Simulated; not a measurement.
# Tl4Pb2Hf2S8, r2SCAN: a self-consistent calculation at fixed positions

Program: an electronic-structure code (development build), plane waves with its own PAW datasets. The cell is strained, with displaced atoms. It was generated, and needn't be a real material.

## Input

Lengths are in Å, energies in eV and positions fractional. Keys for the starting density, mixing and convergence are left out.

```yaml
crystal:
  lattice:
    - [-0.061998, 8.455983, -0.293051]
    - [7.606874, -4.286291, 0.168051]
    - [2.150875, 0.208994, -6.472705]
  atoms:
    - { symbol: Tl, position: [0.635898, 0.504659, 0.770711] }
    - { symbol: Tl, position: [0.098349, 0.498765, 0.724096] }
    - { symbol: Tl, position: [0.388325, 0.514258, 0.213751] }
    - { symbol: Tl, position: [0.866513, 0.477452, 0.299813] }
    - { symbol: Pb, position: [0.628976, 0.993844, 0.734723] }
    - { symbol: Pb, position: [0.388708, 0.027305, 0.227981] }
    - { symbol: Hf, position: [0.130635, 0.022378, 0.740374] }
    - { symbol: Hf, position: [0.925572, 0.025137, 0.24604] }
    - { symbol: S, position: [0.206572, 0.202764, 0.984602] }
    - { symbol: S, position: [0.998946, 0.801013, 0.506813] }
    - { symbol: S, position: [0.810074, 0.80046, 0.008162] }
    - { symbol: S, position: [0.984477, 0.183935, 0.503979] }
    - { symbol: S, position: [0.433848, 0.211972, 0.535276] }
    - { symbol: S, position: [0.229428, 0.787266, 0.972543] }
    - { symbol: S, position: [0.563672, 0.798961, 0.46057] }
    - { symbol: S, position: [0.763448, 0.220476, 0.03524] }
kpoints:
  mp_grid: { grid: [3, 3, 3], shift: [0.0, 0.5, 0.5] }
magnetization:
  spin_polarized: false
scf:
  occupations: { method: fermi_dirac }
  lower_state_search: "off"
hamiltonian:
  pseudopotentials: { kind: paw }
  xc: r2scan
basis:
  ecutwfc: 500
```

## Result

- Free energy: -108404.0217 eV per cell, -6775.2514 eV per atom (its zero depends on the PAW datasets)
- Energy extrapolated to zero smearing: -108404.0216 eV per cell
- Valence electrons: 180
- k-points at the start of the run: 14
- Spin: not polarised

Electrons near each atom are the smooth valence density's integral over a sphere (radii in Å: Tl 1.40, Pb 1.40, Hf 1.40, S 1.32). The spheres may overlap, only waves up to 11 Å⁻¹ are summed, and the values aren't ionic charges.

| Atom | Electrons |
|---|---|
| Tl 1 | 11.18 |
| Tl 2 | 11.18 |
| Tl 3 | 11.16 |
| Tl 4 | 11.17 |
| Pb 5 | 11.86 |
| Pb 6 | 11.86 |
| Hf 7 | 23.91 |
| Hf 8 | 23.85 |
| S 9 | 5.53 |
| S 10 | 5.36 |
| S 11 | 5.34 |
| S 12 | 5.49 |
| S 13 | 5.42 |
| S 14 | 5.25 |
| S 15 | 5.27 |
| S 16 | 5.28 |

Long-wave Fourier components of the smooth valence density, as its integral over the cell times exp(-iG·r), in electrons:

| h k l | d, Å | Re | Im |
|---|---|---|---|
| 1 -1 0 | 7.397 | 24.9 | -2.97 |
| 0 1 0 | 7.193 | 37.9 | -8.86 |
| 1 0 0 | 7.168 | 25.6 | -2.24 |
| 0 0 1 | 6.467 | -1.53 | 0.83 |
| 0 1 1 | 5.798 | -2.81 | 0.07 |
| 1 0 1 | 5.416 | 9.79 | -3.71 |
| 1 -1 -1 | 5.131 | -13.8 | 1.24 |
| 1 -1 1 | 4.643 | 16.9 | -1.04 |
| 1 0 -1 | 4.358 | -16.8 | -1.67 |
| 1 -2 0 | 4.235 | 24.2 | 2.44 |
| 2 -1 0 | 4.220 | 4.40 | -3.31 |
| 0 1 -1 | 4.198 | 2.01 | 0.75 |
| 1 1 0 | 4.106 | 16.3 | -11.9 |
| 1 1 1 | 4.067 | 17.6 | -8.94 |

This state isn't known to be the ground state.
